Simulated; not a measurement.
# ZrC, r2SCAN: a self-consistent calculation at fixed positions

Program: an electronic-structure code (development build), plane waves with its own PAW datasets. The cell is a known structure type with other elements put in, then strained and with its atoms displaced. It was generated, and needn't be a real material.

## Input

Lengths are in Å, energies in eV and positions fractional. Keys for the starting density, mixing and convergence are left out.

```yaml
crystal:
  lattice:
    - [0.011958, 2.113081, 2.169331]
    - [2.15487, -0.021803, 2.203092]
    - [2.148072, 2.140043, -0.015004]
  atoms:
    - { symbol: Zr, position: [0.991491, 0.005918, 0.980655] }
    - { symbol: C, position: [0.488948, 0.471652, 0.503894] }
kpoints:
  mp_grid: { grid: [7, 7, 7], shift: [0.5, 0.0, 0.0] }
magnetization:
  spin_polarized: false
scf:
  occupations: { method: fermi_dirac }
  lower_state_search: "off"
hamiltonian:
  pseudopotentials: { kind: paw }
  xc: r2scan
basis:
  ecutwfc: 500
```

## Result

- Free energy: -4447.0864 eV per cell, -2223.5432 eV per atom (its zero depends on the PAW datasets)
- Energy extrapolated to zero smearing: -4447.0816 eV per cell
- Valence electrons: 16
- k-points at the start of the run: 172
- Spin: not polarised

Electrons near each atom are the smooth valence density's integral over a sphere (radii in Å: Zr 1.40, C 1.06). The spheres may overlap, only waves up to 11 Å⁻¹ are summed, and the values aren't ionic charges.

| Atom | Electrons |
|---|---|
| Zr 1 | 11.11 |
| C 2 | 4.30 |

Long-wave Fourier components of the smooth valence density, as its integral over the cell times exp(-iG·r), in electrons:

| h k l | d, Å | Re | Im |
|---|---|---|---|
| 0 1 0 | 2.516 | 2.79 | -0.55 |
| 0 0 1 | 2.506 | 2.71 | 0.63 |
| 1 1 1 | 2.483 | 2.71 | 0.20 |
| 1 0 0 | 2.465 | 2.67 | 0.11 |
| 1 1 0 | 2.193 | 5.37 | 0.48 |
| 0 1 1 | 2.145 | 5.16 | 0.55 |
| 1 0 1 | 2.137 | 5.09 | 0.68 |
| 0 1 -1 | 1.548 | 2.08 | -0.14 |
| 1 2 1 | 1.540 | 2.02 | 0.36 |
| 1 0 -1 | 1.527 | 2.00 | -0.06 |
| 1 1 2 | 1.516 | 1.88 | 0.47 |
| 2 1 1 | 1.514 | 1.89 | 0.41 |
| 1 -1 0 | 1.512 | 1.93 | 0.07 |
| 1 2 0 | 1.328 | 0.62 | -0.12 |

This state isn't known to be the ground state.
